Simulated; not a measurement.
# Bi4S4Br4, LDA: a self-consistent calculation at fixed positions

Program: an electronic-structure code (development build), plane waves with its own PAW datasets. The cell is a known structure type with other elements put in, at an estimated volume, with no exact symmetry. It was generated, and needn't be a real material.

## Input

Lengths are in Å, energies in eV and positions fractional. Keys for the starting density, mixing and convergence are left out.

```yaml
crystal:
  lattice:
    - [8.03147209, -0.00091164, -0.08298988]
    - [-0.00110169, 10.14890861, -0.13317082]
    - [-0.04149545, -0.05505319, 4.02615691]
  atoms:
    - { symbol: Bi, position: [0.136229, 0.134803, 0.187181] }
    - { symbol: Bi, position: [0.874512, 0.869388, 0.7423] }
    - { symbol: Bi, position: [0.666912, 0.357818, 0.24897] }
    - { symbol: Bi, position: [0.360995, 0.607978, 0.806732] }
    - { symbol: S, position: [0.794472, 0.026205, 0.22972] }
    - { symbol: S, position: [0.215758, 0.973158, 0.729909] }
    - { symbol: S, position: [0.274843, 0.469733, 0.286108] }
    - { symbol: S, position: [0.702752, 0.540507, 0.718247] }
    - { symbol: Br, position: [0.499788, 0.82001, 0.224002] }
    - { symbol: Br, position: [0.51445, 0.19311, 0.745277] }
    - { symbol: Br, position: [0.977636, 0.675976, 0.223368] }
    - { symbol: Br, position: [0.013681, 0.315305, 0.742034] }
kpoints:
  mp_grid: { grid: [3, 2, 5], shift: [0.5, 0.0, 0.5] }
magnetization:
  spin_polarized: false
scf:
  occupations: { method: fermi_dirac }
hamiltonian:
  pseudopotentials: { kind: paw }
  xc: lda
total_charge: 2
basis:
  ecutwfc: 420
```

## Result

- Free energy: -62613.1972 eV per cell, -5217.7664 eV per atom (its zero depends on the PAW datasets)
- Energy extrapolated to zero smearing: -62613.0348 eV per cell
- Valence electrons: 110
- k-points at the start of the run: 16
- Spin: not polarised

Electrons near each atom are the smooth valence density's integral over a sphere (radii in Å: Bi 1.40, S 1.32, Br 1.40). The spheres may overlap, only waves up to 11 Å⁻¹ are summed, and the values aren't ionic charges.

| Atom | Electrons |
|---|---|
| Bi 1 | 12.61 |
| Bi 2 | 12.58 |
| Bi 3 | 12.52 |
| Bi 4 | 12.63 |
| S 5 | 5.09 |
| S 6 | 5.07 |
| S 7 | 5.13 |
| S 8 | 5.05 |
| Br 9 | 5.86 |
| Br 10 | 5.94 |
| Br 11 | 5.92 |
| Br 12 | 5.96 |

Long-wave Fourier components of the smooth valence density, as its integral over the cell times exp(-iG·r), in electrons:

| h k l | d, Å | Re | Im |
|---|---|---|---|
| 0 1 0 | 10.146 | -1.16 | -2.30 |
| 1 0 0 | 8.030 | 3.06 | 1.37 |
| 1 -1 0 | 6.299 | 17.2 | 0.77 |
| 1 1 0 | 6.295 | 16.6 | 0.42 |
| 0 2 0 | 5.073 | 0.57 | -0.22 |
| 1 -2 0 | 4.290 | 24.0 | -5.41 |
| 1 2 0 | 4.288 | -25.7 | -2.53 |
| 0 0 1 | 4.024 | 6.41 | 0.28 |
| 2 0 0 | 4.015 | -4.70 | 0.43 |
| 0 1 -1 | 3.776 | 15.8 | 0.66 |
| 2 -1 0 | 3.734 | 30.5 | -4.40 |
| 2 1 0 | 3.733 | -24.1 | 2.16 |
| 0 1 1 | 3.707 | -13.8 | -0.15 |
| 1 0 -1 | 3.628 | -2.01 | -3.67 |

This state isn't known to be the ground state.
